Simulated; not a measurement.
# La2O3, a composed functional: a self-consistent calculation at fixed positions

Program: an electronic-structure code (development build), plane waves with its own PAW datasets. The cell is strained, with displaced atoms. It was generated, and needn't be a real material.

## Input

Lengths are in Å, energies in eV and positions fractional. Keys for the starting density, mixing and convergence are left out.

```yaml
crystal:
  lattice:
    - [3.923386, -0.028511, -0.016554]
    - [-1.986384, 3.446216, -0.011188]
    - [-0.025778, -0.035001, 6.158119]
  atoms:
    - { symbol: La, position: [0.337711, 0.648236, 0.261432] }
    - { symbol: La, position: [0.718851, 0.339243, 0.717552] }
    - { symbol: O, position: [0.262709, 0.258842, 0.008968] }
    - { symbol: O, position: [0.753313, 0.953305, 0.977396] }
    - { symbol: O, position: [0.957154, 0.705715, 0.987789] }
kpoints:
  mp_grid: { grid: [3, 3, 2], shift: [0, 0, 0] }
magnetization:
  spin_polarized: false
scf:
  occupations: { method: fermi_dirac }
hamiltonian:
  pseudopotentials: { kind: paw }
  xc:
    exchange: pbe
    correlation: pbe
    exx: { coeff: 0.444, omega: 0.19 }
basis:
  ecutwfc: 420
```

## Result

The hybrid ran on the mesh above. Its free energy and density were then corrected to a 5×5×3 mesh, by adding the change that a PBE run showed between the two meshes.

- Free energy: -14211.0698 eV per cell, -2842.2140 eV per atom (its zero depends on the PAW datasets)
- Valence electrons: 40
- k-points at the start of the run: 10
- Spin: not polarised

Electrons near each atom are the smooth valence density's integral over a sphere (radii in Å: La 1.40, O 0.95). The spheres may overlap, only waves up to 11 Å⁻¹ are summed, and the values aren't ionic charges.

| Atom | Electrons |
|---|---|
| La 1 | 8.44 |
| La 2 | 8.40 |
| O 3 | 5.79 |
| O 4 | 5.73 |
| O 5 | 5.79 |

Long-wave Fourier components of the smooth valence density, as its integral over the cell times exp(-iG·r), in electrons:

| h k l | d, Å | Re | Im |
|---|---|---|---|
| 0 0 1 | 6.158 | 14.5 | 0.76 |
| 0 1 0 | 3.432 | -2.53 | 0.84 |
| 1 -1 0 | 3.427 | 1.02 | 0.81 |
| 1 0 0 | 3.385 | 0.84 | 1.60 |
| 0 0 2 | 3.079 | 5.53 | 0.35 |
| 0 1 -1 | 3.012 | -2.90 | 0.56 |
| 1 -1 -1 | 2.997 | 0.04 | 1.46 |
| 1 -1 1 | 2.993 | 12.3 | -1.54 |
| 0 1 1 | 2.983 | 8.71 | 2.16 |
| 1 0 -1 | 2.983 | 12.1 | -1.24 |
| 1 0 1 | 2.950 | -4.22 | 2.08 |
| 0 1 -2 | 2.305 | 6.85 | -0.48 |
| 1 0 -2 | 2.292 | 4.92 | -0.02 |
| 1 -1 -2 | 2.292 | 8.25 | -1.43 |

This state isn't known to be the ground state.
